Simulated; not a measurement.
# Ge4Ca2Be4, a composed functional: a self-consistent calculation at fixed positions

Program: an electronic-structure code (development build), plane waves with its own PAW datasets. The cell is strained, with displaced atoms. It was generated, and needn't be a real material.

## Input

Lengths are in Å, energies in eV and positions fractional. Keys for the starting density, mixing and convergence are left out.

```yaml
crystal:
  lattice:
    - [3.925286, 0.080151, 0.011763]
    - [0.080151, 4.078424, -0.048418]
    - [0.029028, -0.11948, 9.923618]
  atoms:
    - { symbol: Ge, position: [0.189124, 0.265734, 0.343287] }
    - { symbol: Ge, position: [0.768815, 0.704811, 0.609342] }
    - { symbol: Ca, position: [0.21866, 0.287148, 0.74167] }
    - { symbol: Ca, position: [0.694346, 0.735733, 0.271076] }
    - { symbol: Be, position: [0.203555, 0.201195, 0.112905] }
    - { symbol: Be, position: [0.707797, 0.764352, 0.874043] }
    - { symbol: Ge, position: [0.775619, 0.262468, 0.990683] }
    - { symbol: Ge, position: [0.309683, 0.760675, 0.98853] }
    - { symbol: Be, position: [0.72822, 0.239879, 0.50613] }
    - { symbol: Be, position: [0.213015, 0.750651, 0.504773] }
kpoints:
  mp_grid: { grid: [3, 3, 1], shift: [0, 0, 0] }
magnetization:
  spin_polarized: false
scf:
  occupations: { method: fermi_dirac }
hamiltonian:
  pseudopotentials: { kind: paw }
  xc:
    exchange: hjs_pbesol
    correlation: pbesol
    exx: { coeff: 0.329, omega: 0.237 }
basis:
  ecutwfc: 420
```

## Result

The hybrid ran on the mesh above. Its free energy and density were then corrected to a 5×5×2 mesh, by adding the change that a PBEsol run showed between the two meshes.

- Free energy: -21054.5399 eV per cell, -2105.4540 eV per atom (its zero depends on the PAW datasets)
- Valence electrons: 84
- k-points at the start of the run: 5
- Spin: not polarised

Electrons near each atom are the smooth valence density's integral over a sphere (radii in Å: Ge 1.40, Ca 1.40, Be 1.31). The spheres may overlap, only waves up to 11 Å⁻¹ are summed, and the values aren't ionic charges.

| Atom | Electrons |
|---|---|
| Ge 1 | 13.14 |
| Ge 2 | 13.36 |
| Ca 3 | 8.52 |
| Ca 4 | 8.51 |
| Be 5 | 2.21 |
| Be 6 | 2.30 |
| Ge 7 | 13.19 |
| Ge 8 | 13.27 |
| Be 9 | 1.91 |
| Be 10 | 2.01 |

Long-wave Fourier components of the smooth valence density, as its integral over the cell times exp(-iG·r), in electrons:

| h k l | d, Å | Re | Im |
|---|---|---|---|
| 0 0 1 | 9.921 | 6.28 | -0.64 |
| 0 0 2 | 4.961 | 8.98 | 3.53 |
| 0 1 0 | 4.075 | -6.18 | -0.12 |
| 1 0 0 | 3.923 | 2.32 | 1.12 |
| 0 1 -1 | 3.802 | 7.50 | -0.53 |
| 0 1 1 | 3.738 | -0.94 | -4.80 |
| 1 0 1 | 3.656 | -9.13 | -2.28 |
| 1 0 -1 | 3.640 | -1.38 | -3.07 |
| 0 0 3 | 3.307 | 36.0 | 10.8 |
| 0 1 -2 | 3.187 | -13.3 | 3.98 |
| 0 1 2 | 3.112 | 16.5 | 7.32 |
| 1 0 2 | 3.087 | 12.8 | 7.25 |
| 1 0 -2 | 3.067 | -17.3 | 5.49 |
| 1 1 0 | 2.885 | -10.8 | -13.0 |

This state isn't known to be the ground state.
